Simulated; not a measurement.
# K4Ag2As2, PBE: a self-consistent calculation at fixed positions

Program: an electronic-structure code (development build), plane waves with its own PAW datasets. The cell is strained, with displaced atoms. It was generated, and needn't be a real material.

## Input

Lengths are in Å, energies in eV and positions fractional. Keys for the starting density, mixing and convergence are left out.

```yaml
crystal:
  lattice:
    - [5.014948, 3.996543, -0.015703]
    - [4.99437, -3.970508, -0.021465]
    - [0.02233, -0.004379, -6.038467]
  atoms:
    - { symbol: K, position: [0.694719, 0.949841, 0.726031] }
    - { symbol: K, position: [0.292467, 0.041861, 0.259476] }
    - { symbol: K, position: [0.958848, 0.694422, 0.238229] }
    - { symbol: K, position: [0.051872, 0.287687, 0.763436] }
    - { symbol: Ag, position: [0.508486, 0.490048, 0.011664] }
    - { symbol: Ag, position: [0.500572, 0.511335, 0.495761] }
    - { symbol: As, position: [0.209946, 0.757023, 0.773512] }
    - { symbol: As, position: [0.743877, 0.255897, 0.259381] }
kpoints:
  mp_grid: { grid: [3, 3, 3], shift: [0.5, 0.5, 0.5] }
magnetization:
  spin_polarized: false
scf:
  occupations: { method: fermi_dirac }
  lower_state_search: "off"
hamiltonian:
  pseudopotentials: { kind: paw }
  xc: pbe
basis:
  ecutwfc: 420
```

## Result

- Free energy: -31047.4697 eV per cell, -3880.9337 eV per atom (its zero depends on the PAW datasets)
- Energy extrapolated to zero smearing: -31047.4696 eV per cell
- Valence electrons: 104
- k-points at the start of the run: 14
- Spin: not polarised

Electrons near each atom are the smooth valence density's integral over a sphere (radii in Å: K 1.40, Ag 1.40, As 1.40). The spheres may overlap, only waves up to 11 Å⁻¹ are summed, and the values aren't ionic charges.

| Atom | Electrons |
|---|---|
| K 1 | 7.85 |
| K 2 | 7.84 |
| K 3 | 7.85 |
| K 4 | 7.85 |
| Ag 5 | 18.11 |
| Ag 6 | 18.08 |
| As 7 | 13.98 |
| As 8 | 14.15 |

Long-wave Fourier components of the smooth valence density, as the integral over the cell of the density times exp(-iG·r), in electrons:

| h k l | d, Å | Re | Im |
|---|---|---|---|
| 1 0 0 | 6.249 | -21.5 | 0.70 |
| 0 1 0 | 6.218 | -24.0 | 0.32 |
| 0 0 1 | 6.038 | 0.78 | -1.86 |
| 1 1 0 | 5.005 | 42.7 | 0.93 |
| 1 0 1 | 4.350 | 17.6 | 2.13 |
| 0 1 1 | 4.344 | -17.3 | 3.26 |
| 1 0 -1 | 4.335 | -13.7 | -6.78 |
| 0 1 -1 | 4.319 | 14.4 | -2.88 |
| 1 -1 0 | 3.983 | 6.04 | -5.12 |
| 1 1 1 | 3.867 | -1.04 | -1.12 |
| 1 1 -1 | 3.839 | 3.44 | 3.32 |
| 1 -1 -1 | 3.327 | 18.6 | -3.36 |
| 1 -1 1 | 3.323 | -20.4 | -3.32 |
| 2 0 0 | 3.125 | 6.79 | -8.54 |

This state isn't known to be the ground state.
